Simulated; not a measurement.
# O6HBa2Ni, PBE +U: a self-consistent calculation at fixed positions

Program: an electronic-structure code (development build), plane waves with its own PAW datasets. The cell is a known structure type with other elements put in, at an estimated volume. It was generated, and needn't be a real material.

## Input

Lengths are in Å, energies in eV and positions fractional. Keys for the starting density, mixing and convergence are left out.

```yaml
crystal:
  lattice:
    - [0.0, 3.983036, 3.983036]
    - [3.983036, 0.0, 3.983036]
    - [3.983036, 3.983036, 0.0]
  atoms:
    - { symbol: O, position: [0.77, 0.23, 0.23] }
    - { symbol: O, position: [0.23, 0.77, 0.23] }
    - { symbol: O, position: [0.23, 0.77, 0.77] }
    - { symbol: O, position: [0.77, 0.23, 0.77] }
    - { symbol: O, position: [0.23, 0.23, 0.77] }
    - { symbol: O, position: [0.77, 0.77, 0.23] }
    - { symbol: H, position: [0.0, 0.0, 0.0] }
    - { symbol: Ba, position: [0.25, 0.25, 0.25] }
    - { symbol: Ba, position: [0.75, 0.75, 0.75] }
    - { symbol: Ni, position: [0.5, 0.5, 0.5] }
kpoints:
  mp_grid: { grid: [4, 4, 4], shift: [0.0, 0.0, 0.0] }
magnetization:
  spin_polarized: false
scf:
  occupations: { method: fermi_dirac }
  lower_state_search: "off"
hamiltonian:
  pseudopotentials: { kind: paw }
  xc: pbe
  hubbard:
    projectors: all-electron-ortho-atomic
    sites: [{ species: Ni, l: d, u_eff: 2.84 }]
basis:
  ecutwfc: 420
```

## Result

- Free energy: -21150.5901 eV per cell, -2115.0590 eV per atom (its zero depends on the PAW datasets)
- Energy extrapolated to zero smearing: -21150.3822 eV per cell
- Valence electrons: 75
- k-points at the start of the run: 8
- Spin: not polarised

Electrons near each atom are the smooth valence density's integral over a sphere (radii in Å: O 0.95, H 0.66, Ba 1.40, Ni 1.38). The spheres may overlap, only waves up to 11 Å⁻¹ are summed, and the values aren't ionic charges.

| Atom | Electrons |
|---|---|
| O 1 | 5.40 |
| O 2 | 5.40 |
| O 3 | 5.40 |
| O 4 | 5.40 |
| O 5 | 5.40 |
| O 6 | 5.40 |
| H 7 | 0.34 |
| Ba 8 | 7.41 |
| Ba 9 | 7.41 |
| Ni 10 | 17.34 |

Eigenvalues of the Hubbard occupation matrices (for one spin):

- Ni 10 3d: 0.63 0.63 0.98 0.98 0.98

Long-wave Fourier components of the smooth valence density, as its integral over the cell times exp(-iG·r), in electrons:

| h k l | d, Å | Re | Im |
|---|---|---|---|
| 0 0 1 | 4.599 | -10.9 | 0.00 |
| 0 1 0 | 4.599 | -10.9 | 0.00 |
| 1 0 0 | 4.599 | -10.9 | 0.00 |
| 1 1 1 | 4.599 | -10.9 | 0.00 |
| 0 1 1 | 3.983 | 15.5 | 0.00 |
| 1 0 1 | 3.983 | 15.5 | 0.00 |
| 1 1 0 | 3.983 | 15.5 | 0.00 |
| 0 1 -1 | 2.816 | 11.6 | 0.00 |
| 1 0 -1 | 2.816 | 11.6 | 0.00 |
| 1 1 2 | 2.816 | 11.6 | 0.00 |
| 1 2 1 | 2.816 | 11.6 | 0.00 |
| 1 -1 0 | 2.816 | 11.6 | 0.00 |
| 2 1 1 | 2.816 | 11.6 | 0.00 |
| 0 1 2 | 2.402 | -12.5 | 0.00 |

This state isn't known to be the ground state.
